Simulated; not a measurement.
# Au4I4, HSE06: a self-consistent calculation at fixed positions

Program: an electronic-structure code (development build), plane waves with its own PAW datasets. The cell is strained, with displaced atoms. It was generated, and needn't be a real material.

## Input

Lengths are in Å, energies in eV and positions fractional. Keys for the starting density, mixing and convergence are left out.

```yaml
crystal:
  lattice:
    - [4.319859, -0.060035, -0.011658]
    - [-0.060035, 4.388114, 0.05755]
    - [-0.036795, 0.181647, 13.921976]
  atoms:
    - { symbol: Au, position: [0.987598, 0.045528, 0.009502] }
    - { symbol: Au, position: [0.546661, 0.00717, 0.49603] }
    - { symbol: Au, position: [0.479256, 0.517938, 0.003201] }
    - { symbol: Au, position: [0.974866, 0.535952, 0.487845] }
    - { symbol: I, position: [0.209037, 0.201221, 0.156183] }
    - { symbol: I, position: [0.262228, 0.229566, 0.648238] }
    - { symbol: I, position: [0.741011, 0.721109, 0.35655] }
    - { symbol: I, position: [0.774952, 0.737866, 0.854164] }
kpoints:
  mp_grid: { grid: [3, 3, 1], shift: [0, 0, 0] }
magnetization:
  spin_polarized: false
scf:
  occupations: { method: fermi_dirac, width: 0.1308 }
hamiltonian:
  pseudopotentials: { kind: paw }
  xc: hse06
basis:
  ecutwfc: 420
```

## Result

The hybrid ran on the mesh above. Its free energy and density were then corrected to a 4×4×2 mesh, by adding the change that a PBE run showed between the two meshes.

- Free energy: -82678.3368 eV per cell, -10334.7921 eV per atom (its zero depends on the PAW datasets)
- Valence electrons: 144
- k-points at the start of the run: 5
- Spin: not polarised

Electrons near each atom are the smooth valence density's integral over a sphere (radii in Å: Au 1.40, I 1.40). The spheres may overlap, only waves up to 11 Å⁻¹ are summed, and the values aren't ionic charges.

| Atom | Electrons |
|---|---|
| Au 1 | 17.97 |
| Au 2 | 17.90 |
| Au 3 | 17.79 |
| Au 4 | 18.10 |
| I 5 | 15.24 |
| I 6 | 15.08 |
| I 7 | 15.48 |
| I 8 | 15.11 |

Long-wave Fourier components of the smooth valence density, as its integral over the cell times exp(-iG·r), in electrons:

| h k l | d, Å | Re | Im |
|---|---|---|---|
| 0 0 1 | 13.918 | -0.84 | -3.65 |
| 0 0 2 | 6.959 | 50.9 | 1.57 |
| 0 0 3 | 4.639 | -0.62 | -6.93 |
| 0 1 0 | 4.386 | 2.11 | 0.59 |
| 1 0 0 | 4.319 | 4.06 | 6.11 |
| 0 1 1 | 4.215 | 0.85 | -5.03 |
| 0 1 -1 | 4.152 | 1.21 | -3.67 |
| 1 0 -1 | 4.130 | 3.40 | -4.07 |
| 1 0 1 | 4.119 | 3.92 | -9.44 |
| 0 1 2 | 3.755 | -46.6 | -8.07 |
| 1 0 -2 | 3.677 | 43.8 | 7.83 |
| 0 1 -2 | 3.667 | 43.7 | 12.1 |
| 1 0 2 | 3.662 | -45.6 | 6.91 |
| 0 0 4 | 3.480 | 13.9 | 4.71 |

This state isn't known to be the ground state.
